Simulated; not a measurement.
# Ge4Rh4Lu4, r2SCAN: a self-consistent calculation at fixed positions

Program: an electronic-structure code (development build), plane waves with its own PAW datasets. The cell matches entry 1521569 of the Crystallography Open Database, at 1.002 times its volume per atom.

## Input

Lengths are in Å, energies in eV and positions fractional. Keys for the starting density, mixing and convergence are left out.

```yaml
crystal:
  lattice:
    - [6.739671, 0.0, 0.0]
    - [0.0, 4.218298, 0.0]
    - [0.0, 0.0, 7.497083]
  atoms:
    - { symbol: Ge, position: [0.788, 0.25, 0.607] }
    - { symbol: Ge, position: [0.712, 0.75, 0.107] }
    - { symbol: Ge, position: [0.288, 0.25, 0.893] }
    - { symbol: Ge, position: [0.212, 0.75, 0.393] }
    - { symbol: Rh, position: [0.155, 0.25, 0.561] }
    - { symbol: Rh, position: [0.345, 0.75, 0.061] }
    - { symbol: Rh, position: [0.655, 0.25, 0.939] }
    - { symbol: Rh, position: [0.845, 0.75, 0.439] }
    - { symbol: Lu, position: [0.506, 0.25, 0.301] }
    - { symbol: Lu, position: [0.994, 0.75, 0.801] }
    - { symbol: Lu, position: [0.006, 0.25, 0.199] }
    - { symbol: Lu, position: [0.494, 0.75, 0.699] }
kpoints:
  mp_grid: { grid: [3, 4, 3], shift: [0.5, 0.5, 0.0] }
magnetization:
  spin_polarized: false
scf:
  occupations: { method: fermi_dirac }
  lower_state_search: "off"
hamiltonian:
  pseudopotentials: { kind: paw }
  xc: r2scan
basis:
  ecutwfc: 500
```

## Result

- Free energy: -101860.1237 eV per cell, -8488.3436 eV per atom (its zero depends on the PAW datasets)
- Energy extrapolated to zero smearing: -101860.0512 eV per cell
- Valence electrons: 224
- k-points at the start of the run: 8
- Spin: not polarised

Electrons near each atom are the smooth valence density's integral over a sphere (radii in Å: Ge 1.40, Rh 1.40, Lu 1.40). The spheres may overlap, only waves up to 11 Å⁻¹ are summed, and the values aren't ionic charges.

| Atom | Electrons |
|---|---|
| Ge 1 | 13.33 |
| Ge 2 | 13.33 |
| Ge 3 | 13.33 |
| Ge 4 | 13.33 |
| Rh 5 | 16.52 |
| Rh 6 | 16.52 |
| Rh 7 | 16.52 |
| Rh 8 | 16.52 |
| Lu 9 | 22.90 |
| Lu 10 | 22.90 |
| Lu 11 | 22.90 |
| Lu 12 | 22.90 |

Long-wave Fourier components of the smooth valence density, as its integral over the cell times exp(-iG·r), in electrons:

| h k l | d, Å | Re | Im |
|---|---|---|---|
| 1 0 1 | 5.012 | -11.9 | 0.00 |
| 1 0 -1 | 5.012 | -11.9 | 0.00 |
| 0 0 2 | 3.748 | -15.8 | 0.00 |
| 0 1 1 | 3.676 | -26.9 | 0.00 |
| 0 1 -1 | 3.676 | 26.9 | 0.00 |
| 2 0 0 | 3.370 | 18.9 | 0.00 |
| 1 0 2 | 3.276 | 10.5 | 0.00 |
| 1 0 -2 | 3.276 | -10.5 | 0.00 |
| 1 1 1 | 3.227 | 3.48 | 0.00 |
| 1 1 -1 | 3.227 | 3.48 | 0.00 |
| 1 -1 1 | 3.227 | -3.48 | 0.00 |
| 1 -1 -1 | 3.227 | -3.48 | 0.00 |
| 2 0 1 | 3.074 | -1.01 | 0.00 |
| 2 0 -1 | 3.074 | 1.01 | 0.00 |

This state isn't known to be the ground state.
